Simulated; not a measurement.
# O6Ti2La2, PBE +U: a self-consistent calculation at fixed positions

Program: an electronic-structure code (development build), plane waves with its own PAW datasets. The cell matches entry 4124868 of the Crystallography Open Database, at 1.022 times its volume per atom.

## Input

Lengths are in Å, energies in eV and positions fractional. Keys for the starting density, mixing and convergence are left out.

```yaml
crystal:
  lattice:
    - [3.94787039, 0.0, 3.94787039]
    - [0.0, 3.94787039, 0.0]
    - [3.94787039, 0.0, -3.94787039]
  atoms:
    - { symbol: O, position: [0.25, 0.5, 0.25] }
    - { symbol: O, position: [0.75, 0.5, 0.75] }
    - { symbol: O, position: [0.25, 0.5, 0.75] }
    - { symbol: O, position: [0.75, 0.5, 0.25] }
    - { symbol: O, position: [0.0, 0.0, 0.5] }
    - { symbol: O, position: [0.5, 0.0, 0.0] }
    - { symbol: Ti, position: [0.0, 0.5, 0.5], spin: 1.0 }
    - { symbol: Ti, position: [0.5, 0.5, 0.0], spin: 1.0 }
    - { symbol: La, position: [0.0, 0.0, 0.0] }
    - { symbol: La, position: [0.5, 0.0, 0.5] }
kpoints:
  mp_grid: { grid: [3, 5, 3], shift: [0.0, 0.0, 0.0] }
magnetization:
  spin_polarized: true
scf:
  occupations: { method: fermi_dirac }
hamiltonian:
  pseudopotentials: { kind: paw }
  xc: pbe
  hubbard:
    projectors: atomic
    sites: [{ species: Ti, l: d, u: 3.43, j: 0.55 }]
basis:
  ecutwfc: 420
```

## Result

- Free energy: -20914.3566 eV per cell, -2091.4357 eV per atom (its zero depends on the PAW datasets)
- Energy extrapolated to zero smearing: -20914.3084 eV per cell
- Valence electrons: 82
- k-points at the start of the run: 23 (the crystal's symmetry wasn't imposed)
- Spin: collinear
- Total spin moment of the cell: about 1.8 μB

Electrons near each atom are the smooth valence density's integral over a sphere (radii in Å: O 0.95, Ti 1.40, La 1.40). The spheres may overlap, only waves up to 11 Å⁻¹ are summed, and the values aren't ionic charges. The spin moments are the program's own, from other spheres that don't overlap.

| Atom | Electrons | Spin moment, μB |
|---|---|---|
| O 1 | 5.74 | -0.03 |
| O 2 | 5.74 | -0.03 |
| O 3 | 5.74 | -0.03 |
| O 4 | 5.74 | -0.03 |
| O 5 | 5.74 | -0.03 |
| O 6 | 5.74 | -0.03 |
| Ti 7 | 12.05 | 0.51 |
| Ti 8 | 12.05 | 0.51 |
| La 9 | 8.13 | 0.11 |
| La 10 | 8.13 | 0.11 |

Long-wave Fourier components of the smooth valence density, as the integral over the cell of the density times exp(-iG·r), in electrons:

| h k l | d, Å | Re | Im |
|---|---|---|---|
| 0 1 0 | 3.948 | -16.0 | 0.00 |
| 1 0 1 | 3.948 | -16.0 | 0.00 |
| 1 0 -1 | 3.948 | -16.0 | 0.00 |
| 0 0 2 | 2.792 | 12.1 | 0.00 |
| 1 1 1 | 2.792 | 12.1 | 0.00 |
| 1 1 -1 | 2.792 | 12.1 | 0.00 |
| 1 -1 1 | 2.792 | 12.1 | 0.00 |
| 1 -1 -1 | 2.792 | 12.1 | 0.00 |
| 2 0 0 | 2.792 | 12.1 | 0.00 |
| 1 0 2 | 2.497 | -0.03 | 0.00 |
| 1 0 -2 | 2.497 | 0.03 | 0.00 |
| 2 0 1 | 2.497 | 0.03 | 0.00 |
| 2 0 -1 | 2.497 | -0.03 | 0.00 |
| 0 1 2 | 2.279 | 14.7 | 0.00 |

This state isn't known to be the ground state.
